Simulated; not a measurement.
# BSi2Ni6, PBE: a self-consistent calculation at fixed positions

Program: an electronic-structure code (development build), plane waves with its own PAW datasets. The cell matches entry 1511270 of the Crystallography Open Database, at 0.994 times its volume per atom.

## Input

Lengths are in Å, energies in eV and positions fractional. Keys for the starting density, mixing and convergence are left out.

```yaml
crystal:
  lattice:
    - [6.092403, 0.0, 0.0]
    - [-3.046201, 5.276181, 0.0]
    - [0.0, 0.0, 2.889026]
  atoms:
    - { symbol: B, position: [0.0, 0.0, 0.5] }
    - { symbol: Si, position: [0.3333, 0.6667, 0.0] }
    - { symbol: Si, position: [0.6667, 0.3333, 0.0] }
    - { symbol: Ni, position: [0.608, 0.0, 0.5] }
    - { symbol: Ni, position: [0.392, 0.392, 0.5] }
    - { symbol: Ni, position: [0.0, 0.608, 0.5] }
    - { symbol: Ni, position: [0.247, 0.0, 0.0] }
    - { symbol: Ni, position: [0.753, 0.753, 0.0] }
    - { symbol: Ni, position: [0.0, 0.247, 0.0] }
kpoints:
  mp_grid: { grid: [4, 4, 6], shift: [0.0, 0.0, 0.0] }
magnetization:
  spin_polarized: false
scf:
  occupations: { method: fermi_dirac }
  lower_state_search: "off"
hamiltonian:
  pseudopotentials: { kind: paw }
  xc: pbe
basis:
  ecutwfc: 420
```

## Result

- Free energy: -36470.1864 eV per cell, -4052.2429 eV per atom (its zero depends on the PAW datasets)
- Energy extrapolated to zero smearing: -36470.1136 eV per cell
- Valence electrons: 119
- k-points at the start of the run: 28
- Spin: not polarised

Electrons near each atom are the smooth valence density's integral over a sphere (radii in Å: B 1.15, Si 1.40, Ni 1.38). The spheres may overlap, only waves up to 11 Å⁻¹ are summed, and the values aren't ionic charges.

| Atom | Electrons |
|---|---|
| B 1 | 3.03 |
| Si 2 | 4.01 |
| Si 3 | 4.01 |
| Ni 4 | 18.11 |
| Ni 5 | 18.11 |
| Ni 6 | 18.11 |
| Ni 7 | 18.26 |
| Ni 8 | 18.26 |
| Ni 9 | 18.26 |

Long-wave Fourier components of the smooth valence density, as its integral over the cell times exp(-iG·r), in electrons:

| h k l | d, Å | Re | Im |
|---|---|---|---|
| 0 1 0 | 5.276 | 7.49 | 0.00 |
| 1 0 0 | 5.276 | 7.49 | 0.00 |
| 1 -1 0 | 5.276 | 7.49 | 0.00 |
| 1 1 0 | 3.046 | -28.0 | 3.70 |
| 1 -2 0 | 3.046 | -28.0 | 3.70 |
| 2 -1 0 | 3.046 | -28.0 | -3.70 |
| 0 0 1 | 2.889 | 0.62 | 0.00 |
| 0 2 0 | 2.638 | 5.83 | 0.00 |
| 2 0 0 | 2.638 | 5.83 | 0.00 |
| 2 -2 0 | 2.638 | 5.83 | 0.00 |
| 0 1 1 | 2.534 | 18.2 | 0.00 |
| 0 1 -1 | 2.534 | 18.2 | 0.00 |
| 1 0 1 | 2.534 | 18.2 | 0.00 |
| 1 0 -1 | 2.534 | 18.2 | 0.00 |

This state isn't known to be the ground state.
